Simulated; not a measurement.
# NiMn3N, a composed functional: a self-consistent calculation at fixed positions

Program: an electronic-structure code (development build), plane waves with its own PAW datasets. The cell matches entry 1009044 of the Crystallography Open Database, at 1.039 times its volume per atom.

## Input

Lengths are in Å, energies in eV and positions fractional. Keys for the starting density, mixing and convergence are left out.

```yaml
crystal:
  lattice:
    - [3.93536567, 0.0, 0.0]
    - [0.0, 3.93536567, 0.0]
    - [0.0, 0.0, 3.93536567]
  atoms:
    - { symbol: Ni, position: [0.0, 0.0, 0.0], spin: 2.0 }
    - { symbol: Mn, position: [0.0, 0.5, 0.5], spin: -4.5 }
    - { symbol: Mn, position: [0.5, 0.0, 0.5], spin: 4.5 }
    - { symbol: Mn, position: [0.5, 0.5, 0.0], spin: -4.5 }
    - { symbol: "N", position: [0.5, 0.5, 0.5] }
kpoints:
  mp_grid: { grid: [5, 5, 5], shift: [0, 0, 0] }
magnetization:
  spin_polarized: true
scf:
  occupations: { method: cold, width: 0.0899 }
hamiltonian:
  pseudopotentials: { kind: paw }
  xc: { exchange: pbesol, correlation: pbesol, exx: { coeff: 0.269 } }
basis:
  ecutwfc: 420
```

## Result

- Free energy: -17826.9724 eV per cell, -3565.3945 eV per atom (its zero depends on the PAW datasets)
- Energy extrapolated to zero smearing: -17826.9721 eV per cell
- Valence electrons: 68
- k-points at the start of the run: 18
- Spin: collinear
- Total spin moment of the cell: about -4.7 μB

Electrons near each atom are the smooth valence density's integral over a sphere (radii in Å: Ni 1.38, Mn 1.40, N 1.02). The spheres may overlap, only waves up to 11 Å⁻¹ are summed, and the values aren't ionic charges. The spin moments are the program's own, from other spheres that don't overlap.

| Atom | Electrons | Spin moment, μB |
|---|---|---|
| Ni 1 | 17.49 | -0.87 |
| Mn 2 | 14.71 | -3.48 |
| Mn 3 | 14.72 | 3.50 |
| Mn 4 | 14.71 | -3.48 |
| N 5 | 5.24 | 0.05 |

Long-wave Fourier components of the smooth valence density, as its integral over the cell times exp(-iG·r), in electrons:

| h k l | d, Å | Re | Im |
|---|---|---|---|
| 0 0 1 | 3.935 | -0.67 | 0.00 |
| 0 1 0 | 3.935 | -0.62 | 0.00 |
| 1 0 0 | 3.935 | -0.67 | 0.00 |
| 0 1 1 | 2.783 | 6.45 | 0.00 |
| 0 1 -1 | 2.783 | 6.45 | 0.00 |
| 1 0 1 | 2.783 | 6.40 | 0.00 |
| 1 0 -1 | 2.783 | 6.40 | 0.00 |
| 1 1 0 | 2.783 | 6.45 | 0.00 |
| 1 -1 0 | 2.783 | 6.45 | 0.00 |
| 1 1 1 | 2.272 | 34.3 | 0.00 |
| 1 1 -1 | 2.272 | 34.3 | 0.00 |
| 1 -1 1 | 2.272 | 34.3 | 0.00 |
| 1 -1 -1 | 2.272 | 34.3 | 0.00 |
| 0 0 2 | 1.968 | 34.6 | 0.00 |

This state isn't known to be the ground state.
